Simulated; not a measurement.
# As4Si2Zn2, r2SCAN: a self-consistent calculation at fixed positions

Program: an electronic-structure code (development build), plane waves with its own PAW datasets. The cell is a known structure type with other elements put in, then strained and with its atoms displaced. It was generated, and needn't be a real material.

## Input

Lengths are in Å, energies in eV and positions fractional. Keys for the starting density, mixing and convergence are left out.

```yaml
crystal:
  lattice:
    - [-0.014294, 5.688561, 0.018747]
    - [5.739599, -0.014294, 0.099402]
    - [2.764916, 2.818701, -5.306283]
  atoms:
    - { symbol: As, position: [0.35786, 0.399372, 0.736513] }
    - { symbol: As, position: [0.621408, 0.132476, 0.225196] }
    - { symbol: As, position: [0.908476, 0.864148, 0.749391] }
    - { symbol: As, position: [0.102753, 0.607105, 0.245445] }
    - { symbol: Si, position: [0.520407, 0.528228, 0.943325] }
    - { symbol: Si, position: [0.232264, 0.770914, 0.525445] }
    - { symbol: Zn, position: [0.954461, 0.90919, 0.026371] }
    - { symbol: Zn, position: [0.736925, 0.281126, 0.484673] }
kpoints:
  mp_grid: { grid: [4, 4, 4], shift: [0.5, 0.0, 0.0] }
magnetization:
  spin_polarized: false
scf:
  occupations: { method: gaussian, width: 0.0753 }
  lower_state_search: "off"
hamiltonian:
  pseudopotentials: { kind: paw }
  xc: r2scan
basis:
  ecutwfc: 500
```

## Result

- Free energy: -27387.1030 eV per cell, -3423.3879 eV per atom (its zero depends on the PAW datasets)
- Energy extrapolated to zero smearing: -27387.1030 eV per cell
- Valence electrons: 92
- k-points at the start of the run: 32
- Spin: not polarised

Electrons near each atom are the smooth valence density's integral over a sphere (radii in Å: As 1.40, Si 1.40, Zn 1.40). The spheres may overlap, only waves up to 11 Å⁻¹ are summed, and the values aren't ionic charges.

| Atom | Electrons |
|---|---|
| As 1 | 14.31 |
| As 2 | 14.15 |
| As 3 | 14.74 |
| As 4 | 14.30 |
| Si 5 | 3.30 |
| Si 6 | 3.62 |
| Zn 7 | 11.82 |
| Zn 8 | 11.41 |

Long-wave Fourier components of the smooth valence density, as the integral over the cell of the density times exp(-iG·r), in electrons:

| h k l | d, Å | Re | Im |
|---|---|---|---|
| 0 0 1 | 5.363 | 0.99 | -1.38 |
| 0 1 0 | 5.135 | 1.28 | -1.10 |
| 1 0 0 | 5.040 | 10.6 | 9.21 |
| 1 0 1 | 5.011 | 13.3 | -3.43 |
| 0 1 1 | 4.986 | 5.84 | 10.5 |
| 1 -1 0 | 4.050 | -0.79 | -7.06 |
| 1 1 1 | 4.029 | -2.71 | 12.7 |
| 1 1 0 | 3.268 | 16.6 | 47.5 |
| 1 -1 1 | 3.264 | 14.8 | 41.3 |
| 1 -1 -1 | 3.201 | 17.5 | -40.9 |
| 1 1 2 | 3.176 | 24.4 | -35.7 |
| 0 1 -1 | 3.084 | 12.3 | 13.3 |
| 1 0 -1 | 3.036 | 2.80 | -3.14 |
| 1 0 2 | 3.018 | 2.20 | 10.7 |

This state isn't known to be the ground state.
